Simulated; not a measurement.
# S8PbMo6, r2SCAN: a self-consistent calculation at fixed positions

Program: an electronic-structure code (development build), plane waves with its own PAW datasets. The cell is strained, with displaced atoms. It was generated, and needn't be a real material.

## Input

Lengths are in Å, energies in eV and positions fractional. Keys for the starting density, mixing and convergence are left out.

```yaml
crystal:
  lattice:
    - [4.592655, 2.722438, 3.753729]
    - [-4.597658, 2.67342, 3.793888]
    - [-0.044952, -5.397006, 3.7746]
  atoms:
    - { symbol: S, position: [0.255348, 0.246879, 0.247875] }
    - { symbol: S, position: [0.756611, 0.749581, 0.757475] }
    - { symbol: S, position: [0.385236, 0.124618, 0.740816] }
    - { symbol: S, position: [0.74263, 0.386393, 0.125798] }
    - { symbol: S, position: [0.12868, 0.743925, 0.384286] }
    - { symbol: S, position: [0.604196, 0.875134, 0.258069] }
    - { symbol: S, position: [0.25746, 0.607167, 0.875976] }
    - { symbol: S, position: [0.874668, 0.258, 0.615193] }
    - { symbol: Pb, position: [0.000711, 0.998261, 0.005576] }
    - { symbol: Mo, position: [0.22776, 0.417313, 0.561159] }
    - { symbol: Mo, position: [0.567714, 0.241205, 0.40672] }
    - { symbol: Mo, position: [0.412892, 0.564073, 0.219349] }
    - { symbol: Mo, position: [0.76792, 0.580279, 0.43345] }
    - { symbol: Mo, position: [0.43562, 0.765668, 0.585218] }
    - { symbol: Mo, position: [0.579161, 0.433703, 0.768438] }
kpoints:
  mp_grid: { grid: [3, 3, 3], shift: [0.0, 0.5, 0.5] }
magnetization:
  spin_polarized: false
scf:
  occupations: { method: fermi_dirac }
  lower_state_search: "off"
hamiltonian:
  pseudopotentials: { kind: paw }
  xc: r2scan
basis:
  ecutwfc: 500
```

## Result

- Free energy: -48984.5974 eV per cell, -3265.6398 eV per atom (its zero depends on the PAW datasets)
- Energy extrapolated to zero smearing: -48984.4693 eV per cell
- Valence electrons: 146
- k-points at the start of the run: 14
- Spin: not polarised

Electrons near each atom are the smooth valence density's integral over a sphere (radii in Å: S 1.32, Pb 1.40, Mo 1.40). The spheres may overlap, only waves up to 11 Å⁻¹ are summed, and the values aren't ionic charges.

| Atom | Electrons |
|---|---|
| S 1 | 5.73 |
| S 2 | 5.62 |
| S 3 | 5.51 |
| S 4 | 5.58 |
| S 5 | 5.56 |
| S 6 | 5.53 |
| S 7 | 5.57 |
| S 8 | 5.55 |
| Pb 9 | 11.80 |
| Mo 10 | 13.00 |
| Mo 11 | 13.11 |
| Mo 12 | 13.04 |
| Mo 13 | 13.00 |
| Mo 14 | 12.99 |
| Mo 15 | 13.02 |

Long-wave Fourier components of the smooth valence density, as the integral over the cell of the density times exp(-iG·r), in electrons:

| h k l | d, Å | Re | Im |
|---|---|---|---|
| 0 0 1 | 6.585 | -28.1 | -1.22 |
| 0 1 0 | 6.533 | -30.8 | -0.38 |
| 1 0 0 | 6.525 | -29.6 | -0.63 |
| 1 0 -1 | 4.675 | 16.2 | -0.56 |
| 0 1 1 | 4.643 | 18.9 | 0.41 |
| 1 1 0 | 4.639 | 20.5 | 0.20 |
| 0 1 -1 | 4.632 | 18.1 | 0.52 |
| 1 0 1 | 4.596 | 18.3 | -0.04 |
| 1 -1 0 | 4.595 | 17.3 | -0.30 |
| 1 1 -1 | 3.811 | 12.0 | 1.65 |
| 1 -1 -1 | 3.793 | 13.5 | -0.06 |
| 1 1 1 | 3.774 | 20.9 | 0.21 |
| 1 -1 1 | 3.744 | 11.6 | 0.56 |
| 0 0 2 | 3.293 | -0.21 | -0.87 |

This state isn't known to be the ground state.
